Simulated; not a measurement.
# Rb2Cu2S8Ho4, r2SCAN: a self-consistent calculation at fixed positions

Program: an electronic-structure code (development build), plane waves with its own PAW datasets. The cell is a known structure type with other elements put in, at an estimated volume. It was generated, and needn't be a real material.

## Input

Lengths are in Å, energies in eV and positions fractional. Keys for the starting density, mixing and convergence are left out.

```yaml
crystal:
  lattice:
    - [3.977132, 0.0, 0.0]
    - [1.988566, -6.733088, 0.0]
    - [0.0, 0.0, -13.785029]
  atoms:
    - { symbol: Rb, position: [0.10995, 0.7801, 0.75] }
    - { symbol: Rb, position: [0.89005, 0.2199, 0.25] }
    - { symbol: Cu, position: [0.8373, 0.3254, 0.75] }
    - { symbol: Cu, position: [0.1627, 0.6746, 0.25] }
    - { symbol: S, position: [0.26409, 0.47182, 0.38983] }
    - { symbol: S, position: [0.73591, 0.52818, 0.88983] }
    - { symbol: S, position: [0.73591, 0.52818, 0.61017] }
    - { symbol: S, position: [0.26409, 0.47182, 0.11017] }
    - { symbol: Ho, position: [0.3659, 0.2682, 0.93681] }
    - { symbol: Ho, position: [0.6341, 0.7318, 0.43681] }
    - { symbol: Ho, position: [0.6341, 0.7318, 0.06319] }
    - { symbol: Ho, position: [0.3659, 0.2682, 0.56319] }
    - { symbol: S, position: [0.43255, 0.1349, 0.75] }
    - { symbol: S, position: [0.56745, 0.8651, 0.25] }
    - { symbol: S, position: [0.0, 0.0, 0.0] }
    - { symbol: S, position: [0.0, 0.0, 0.5] }
kpoints:
  mp_grid: { grid: [5, 3, 2], shift: [0.5, 0.0, 0.0] }
magnetization:
  spin_polarized: false
scf:
  occupations: { method: fermi_dirac }
hamiltonian:
  pseudopotentials: { kind: paw }
  xc: r2scan
basis:
  ecutwfc: 500
```

## Result

- Free energy: -72405.3703 eV per cell, -4525.3356 eV per atom (its zero depends on the PAW datasets)
- Energy extrapolated to zero smearing: -72404.6564 eV per cell
- Valence electrons: 188
- k-points at the start of the run: 16 (the crystal's symmetry wasn't imposed)
- Spin: not polarised

Electrons near each atom are the smooth valence density's integral over a sphere (radii in Å: Rb 1.40, Cu 1.40, S 1.32, Ho 1.40). The spheres may overlap, only waves up to 11 Å⁻¹ are summed, and the values aren't ionic charges.

| Atom | Electrons |
|---|---|
| Rb 1 | 7.51 |
| Rb 2 | 7.51 |
| Cu 3 | 18.64 |
| Cu 4 | 18.64 |
| S 5 | 5.45 |
| S 6 | 5.45 |
| S 7 | 5.45 |
| S 8 | 5.45 |
| Ho 9 | 18.84 |
| Ho 10 | 18.84 |
| Ho 11 | 18.83 |
| Ho 12 | 18.83 |
| S 13 | 5.45 |
| S 14 | 5.45 |
| S 15 | 5.36 |
| S 16 | 5.36 |

Long-wave Fourier components of the smooth valence density, as its integral over the cell times exp(-iG·r), in electrons:

| h k l | d, Å | Re | Im |
|---|---|---|---|
| 0 0 2 | 6.893 | 5.87 | 0.00 |
| 0 1 0 | 6.733 | -25.2 | 0.00 |
| 0 1 1 | 6.050 | 50.5 | 0.00 |
| 0 1 -1 | 6.050 | -50.5 | 0.00 |
| 0 1 2 | 4.816 | 7.30 | 0.00 |
| 0 1 -2 | 4.816 | 7.30 | 0.00 |
| 1 0 0 | 3.814 | -16.8 | 0.00 |
| 1 1 0 | 3.814 | -16.8 | 0.00 |
| 0 1 3 | 3.795 | 31.5 | -0.01 |
| 0 1 -3 | 3.795 | -31.5 | -0.01 |
| 1 0 1 | 3.676 | -8.73 | 0.00 |
| 1 0 -1 | 3.676 | 8.73 | 0.00 |
| 1 1 1 | 3.676 | 8.73 | 0.00 |
| 1 1 -1 | 3.676 | -8.73 | 0.00 |

This state isn't known to be the ground state.
